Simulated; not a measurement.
# Li2P2H4O4, r2SCAN: a self-consistent calculation at fixed positions

Program: an electronic-structure code (development build), plane waves with its own PAW datasets. The cell is strained, with displaced atoms. It was generated, and needn't be a real material.

## Input

Lengths are in Å, energies in eV and positions fractional. Keys for the starting density, mixing and convergence are left out.

```yaml
crystal:
  lattice:
    - [-0.00399, 5.153404, 0.006805]
    - [4.502072, -2.580216, 0.027224]
    - [1.931478, -0.009502, -6.152289]
  atoms:
    - { symbol: Li, position: [0.232335, 0.970356, 0.006213] }
    - { symbol: Li, position: [0.746922, 0.985933, 0.985548] }
    - { symbol: P, position: [0.819205, 0.613471, 0.736848] }
    - { symbol: P, position: [0.214547, 0.390277, 0.273094] }
    - { symbol: H, position: [0.658469, 0.691399, 0.585936] }
    - { symbol: H, position: [0.961798, 0.289465, 0.418718] }
    - { symbol: H, position: [0.340119, 0.31845, 0.408919] }
    - { symbol: H, position: [0.028144, 0.71674, 0.55947] }
    - { symbol: O, position: [0.917648, 0.838182, 0.844908] }
    - { symbol: O, position: [0.087471, 0.178912, 0.131893] }
    - { symbol: O, position: [0.645235, 0.310392, 0.83385] }
    - { symbol: O, position: [0.336875, 0.689852, 0.151957] }
kpoints:
  mp_grid: { grid: [4, 4, 3], shift: [0.5, 0.0, 0.0] }
magnetization:
  spin_polarized: false
scf:
  occupations: { method: fermi_dirac, width: 0.0928 }
  lower_state_search: "off"
hamiltonian:
  pseudopotentials: { kind: paw }
  xc: r2scan
basis:
  ecutwfc: 500
```

## Result

- Free energy: -4269.7183 eV per cell, -355.8099 eV per atom (its zero depends on the PAW datasets)
- Energy extrapolated to zero smearing: -4269.7183 eV per cell
- Valence electrons: 44
- k-points at the start of the run: 24
- Spin: not polarised

Electrons near each atom are the smooth valence density's integral over a sphere (radii in Å: Li 1.40, P 1.39, H 0.66, O 0.95). The spheres may overlap, only waves up to 11 Å⁻¹ are summed, and the values aren't ionic charges.

| Atom | Electrons |
|---|---|
| Li 1 | 3.98 |
| Li 2 | 3.85 |
| P 3 | 9.82 |
| P 4 | 9.16 |
| H 5 | 0.84 |
| H 6 | 0.82 |
| H 7 | 0.99 |
| H 8 | 0.82 |
| O 9 | 6.13 |
| O 10 | 5.97 |
| O 11 | 6.17 |
| O 12 | 6.16 |

Long-wave Fourier components of the smooth valence density, as its integral over the cell times exp(-iG·r), in electrons:

| h k l | d, Å | Re | Im |
|---|---|---|---|
| 0 0 1 | 6.165 | 14.1 | 0.82 |
| 1 -1 0 | 4.423 | 6.38 | -0.10 |
| 1 0 0 | 4.420 | 6.05 | -0.60 |
| 0 1 0 | 4.303 | 0.34 | 0.42 |
| 0 1 1 | 4.144 | 2.79 | 0.88 |
| 1 -1 -1 | 3.886 | -14.8 | -0.01 |
| 1 0 1 | 3.874 | -15.0 | -0.58 |
| 1 0 -1 | 3.364 | 16.8 | -0.98 |
| 1 -1 1 | 3.359 | 15.9 | 1.10 |
| 0 1 -1 | 3.125 | 8.60 | -0.42 |
| 0 0 2 | 3.083 | -3.89 | -0.19 |
| 0 1 2 | 2.948 | 8.63 | 0.59 |
| 1 -1 -2 | 2.732 | -9.26 | 0.65 |
| 1 0 2 | 2.725 | -9.34 | -1.28 |

This state isn't known to be the ground state.
